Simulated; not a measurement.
# Cr4O6, PBE: a self-consistent calculation at fixed positions

Program: an electronic-structure code (development build), plane waves with its own PAW datasets. The cell is strained, with displaced atoms. It was generated, and needn't be a real material.

## Input

Lengths are in Å, energies in eV and positions fractional. Keys for the starting density, mixing and convergence are left out.

```yaml
crystal:
  lattice:
    - [5.5402785, 0.00265001, -0.00879076]
    - [3.17993988, 4.26176893, 0.1417023]
    - [3.17185482, 1.69105229, 4.20026316]
  atoms:
    - { symbol: Cr, position: [0.09718363, 0.11945913, 0.08673805] }
    - { symbol: Cr, position: [0.39893023, 0.37721503, 0.4089926] }
    - { symbol: Cr, position: [0.87248405, 0.90568353, 0.9066382] }
    - { symbol: Cr, position: [0.60395224, 0.59966859, 0.59337768] }
    - { symbol: O, position: [0.68511994, 0.77562676, 0.2881543] }
    - { symbol: O, position: [0.2627831, 0.67445266, 0.81458003] }
    - { symbol: O, position: [0.78936745, 0.25245132, 0.69584285] }
    - { symbol: O, position: [0.30792575, 0.19885183, 0.75888929] }
    - { symbol: O, position: [0.75225121, 0.29483183, 0.20742186] }
    - { symbol: O, position: [0.21332761, 0.74093388, 0.29536589] }
kpoints:
  mp_grid: { grid: [4, 5, 4], shift: [0.0, 0.0, 0.5] }
magnetization:
  spin_polarized: false
scf:
  occupations: { method: fermi_dirac }
  lower_state_search: "off"
hamiltonian:
  pseudopotentials: { kind: paw }
  xc: pbe
basis:
  ecutwfc: 420
```

## Result

- Free energy: -16885.8905 eV per cell, -1688.5890 eV per atom (its zero depends on the PAW datasets)
- Energy extrapolated to zero smearing: -16885.7739 eV per cell
- Valence electrons: 92
- k-points at the start of the run: 40
- Spin: not polarised

Electrons near each atom are the smooth valence density's integral over a sphere (radii in Å: Cr 1.40, O 0.95). The spheres may overlap, only waves up to 11 Å⁻¹ are summed, and the values aren't ionic charges.

| Atom | Electrons |
|---|---|
| Cr 1 | 18.78 |
| Cr 2 | 18.66 |
| Cr 3 | 17.50 |
| Cr 4 | 20.25 |
| O 5 | 7.00 |
| O 6 | 6.15 |
| O 7 | 6.98 |
| O 8 | 6.65 |
| O 9 | 6.43 |
| O 10 | 6.51 |

Long-wave Fourier components of the smooth valence density, as its integral over the cell times exp(-iG·r), in electrons:

| h k l | d, Å | Re | Im |
|---|---|---|---|
| 1 1 1 | 4.660 | -1.48 | 0.14 |
| 1 0 0 | 4.194 | -2.68 | 1.62 |
| 0 0 1 | 4.145 | -0.53 | 0.39 |
| 0 1 0 | 3.898 | -1.30 | -2.65 |
| 0 1 1 | 3.678 | 21.8 | -0.47 |
| 1 1 0 | 3.635 | 17.8 | -0.04 |
| 1 0 1 | 3.597 | 21.8 | -1.85 |
| 2 1 1 | 2.753 | -37.6 | -3.35 |
| 1 1 2 | 2.744 | -35.8 | -2.90 |
| 1 2 1 | 2.613 | -36.6 | -1.62 |
| 1 0 -1 | 2.558 | 25.9 | -0.40 |
| 1 -1 0 | 2.428 | 24.0 | 2.34 |
| 0 1 -1 | 2.397 | 23.2 | -1.02 |
| 2 1 2 | 2.351 | 1.19 | -1.67 |

This state isn't known to be the ground state.
